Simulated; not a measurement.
# N2CCl2Sr2, PBE: a self-consistent calculation at fixed positions

Program: an electronic-structure code (development build), plane waves with its own PAW datasets. The cell is strained, with displaced atoms. It was generated, and needn't be a real material.

## Input

Lengths are in Å, energies in eV and positions fractional. Keys for the starting density, mixing and convergence are left out.

```yaml
crystal:
  lattice:
    - [0.018963, 4.310443, 0.013316]
    - [4.818936, -2.133758, -0.032446]
    - [1.030823, -0.018087, -7.179594]
  atoms:
    - { symbol: "N", position: [0.119108, 0.232071, 0.554837] }
    - { symbol: "N", position: [0.886328, 0.768387, 0.443948] }
    - { symbol: C, position: [0.999335, 0.995337, 0.502161] }
    - { symbol: Cl, position: [0.371162, 0.735727, 0.852026] }
    - { symbol: Cl, position: [0.631535, 0.257824, 0.148894] }
    - { symbol: Sr, position: [0.318313, 0.632436, 0.273394] }
    - { symbol: Sr, position: [0.684831, 0.368178, 0.730808] }
kpoints:
  mp_grid: { grid: [5, 4, 3], shift: [0.0, 0.0, 0.5] }
magnetization:
  spin_polarized: false
scf:
  occupations: { method: fermi_dirac }
  lower_state_search: "off"
hamiltonian:
  pseudopotentials: { kind: paw }
  xc: pbe
basis:
  ecutwfc: 420
```

## Result

- Free energy: -10277.4438 eV per cell, -1468.2063 eV per atom (its zero depends on the PAW datasets)
- Energy extrapolated to zero smearing: -10277.4438 eV per cell
- Valence electrons: 48
- k-points at the start of the run: 31
- Spin: not polarised

Electrons near each atom are the smooth valence density's integral over a sphere (radii in Å: N 1.02, C 1.06, Cl 1.28, Sr 1.40). The spheres may overlap, only waves up to 11 Å⁻¹ are summed, and the values aren't ionic charges.

| Atom | Electrons |
|---|---|
| N 1 | 5.28 |
| N 2 | 5.33 |
| C 3 | 5.15 |
| Cl 4 | 6.26 |
| Cl 5 | 6.26 |
| Sr 6 | 8.02 |
| Sr 7 | 8.02 |

Long-wave Fourier components of the smooth valence density, as the integral over the cell of the density times exp(-iG·r), in electrons:

| h k l | d, Å | Re | Im |
|---|---|---|---|
| 0 0 1 | 7.174 | -7.28 | 0.02 |
| 0 1 0 | 4.776 | -6.12 | 0.07 |
| 0 1 1 | 4.277 | 1.18 | -0.34 |
| 1 0 0 | 3.943 | -2.59 | 0.01 |
| 1 -1 0 | 3.915 | -2.40 | 0.06 |
| 0 1 -1 | 3.730 | -6.60 | -0.01 |
| 0 0 2 | 3.587 | -4.74 | 0.28 |
| 1 0 1 | 3.539 | -14.1 | 0.27 |
| 1 -1 -1 | 3.536 | -14.1 | 0.01 |
| 1 0 -1 | 3.378 | -7.63 | 0.18 |
| 1 -1 1 | 3.345 | -7.55 | 0.23 |
| 0 1 2 | 3.096 | -4.47 | -0.25 |
| 1 -1 -2 | 2.736 | 13.5 | -0.06 |
| 1 0 2 | 2.729 | 13.5 | -0.30 |

This state isn't known to be the ground state.
